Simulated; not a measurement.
# Nb4Pt4Sn4, a composed functional: a self-consistent calculation at fixed positions

Program: an electronic-structure code (development build), plane waves with its own PAW datasets. The cell is a known structure type with other elements put in, then strained and with its atoms displaced. It was generated, and needn't be a real material.

## Input

Lengths are in Å, energies in eV and positions fractional. Keys for the starting density, mixing and convergence are left out.

```yaml
crystal:
  lattice:
    - [6.914538, -0.112821, -0.062338]
    - [-0.068029, 4.334588, -0.022675]
    - [-0.071574, -0.043176, 8.167285]
  atoms:
    - { symbol: Nb, position: [0.93425, 0.298793, 0.691686] }
    - { symbol: Nb, position: [0.518202, 0.718015, 0.167643] }
    - { symbol: Nb, position: [0.463996, 0.243159, 0.835276] }
    - { symbol: Nb, position: [0.041303, 0.686546, 0.300768] }
    - { symbol: Pt, position: [0.358106, 0.24756, 0.423149] }
    - { symbol: Pt, position: [0.140891, 0.783616, 0.961981] }
    - { symbol: Pt, position: [0.862404, 0.19436, 0.042725] }
    - { symbol: Pt, position: [0.651204, 0.776153, 0.546573] }
    - { symbol: Sn, position: [0.734129, 0.368797, 0.358749] }
    - { symbol: Sn, position: [0.738175, 0.744756, 0.872379] }
    - { symbol: Sn, position: [0.273919, 0.278197, 0.174036] }
    - { symbol: Sn, position: [0.296602, 0.77912, 0.593341] }
kpoints:
  mp_grid: { grid: [3, 4, 3], shift: [0.5, 0.5, 0.0] }
magnetization:
  spin_polarized: false
scf:
  occupations: { method: methfessel_paxton, width: 0.295 }
  lower_state_search: "off"
hamiltonian:
  pseudopotentials: { kind: paw }
  xc: { exchange: r2scan, correlation: pbesol }
basis:
  ecutwfc: 500
```

## Result

- Free energy: -92670.7088 eV per cell, -7722.5591 eV per atom (its zero depends on the PAW datasets)
- Energy extrapolated to zero smearing: -92670.7159 eV per cell
- Valence electrons: 180
- k-points at the start of the run: 18
- Spin: not polarised

Electrons near each atom are the smooth valence density's integral over a sphere (radii in Å: Nb 1.40, Pt 1.40, Sn 1.40). The spheres may overlap, only waves up to 11 Å⁻¹ are summed, and the values aren't ionic charges.

| Atom | Electrons |
|---|---|
| Nb 1 | 10.93 |
| Nb 2 | 11.27 |
| Nb 3 | 10.98 |
| Nb 4 | 11.22 |
| Pt 5 | 17.56 |
| Pt 6 | 16.90 |
| Pt 7 | 17.03 |
| Pt 8 | 17.19 |
| Sn 9 | 12.70 |
| Sn 10 | 12.59 |
| Sn 11 | 13.17 |
| Sn 12 | 12.52 |

Long-wave Fourier components of the smooth valence density, as its integral over the cell times exp(-iG·r), in electrons:

| h k l | d, Å | Re | Im |
|---|---|---|---|
| 0 0 1 | 8.166 | 1.55 | -8.77 |
| 1 0 0 | 6.911 | -7.37 | 1.33 |
| 1 0 -1 | 5.323 | 31.2 | 0.65 |
| 1 0 1 | 5.229 | 11.2 | 2.87 |
| 0 1 0 | 4.333 | -5.11 | 2.75 |
| 0 0 2 | 4.083 | 16.2 | 4.97 |
| 0 1 -1 | 3.845 | 21.0 | -11.2 |
| 0 1 1 | 3.810 | -5.48 | 8.93 |
| 1 -1 0 | 3.725 | 1.42 | -4.09 |
| 1 1 0 | 3.619 | -2.28 | -4.70 |
| 1 0 -2 | 3.543 | 5.00 | 2.99 |
| 1 0 2 | 3.488 | -5.74 | 0.72 |
| 2 0 0 | 3.455 | -18.9 | 8.51 |
| 1 -1 -1 | 3.390 | 2.38 | 8.21 |

This state isn't known to be the ground state.
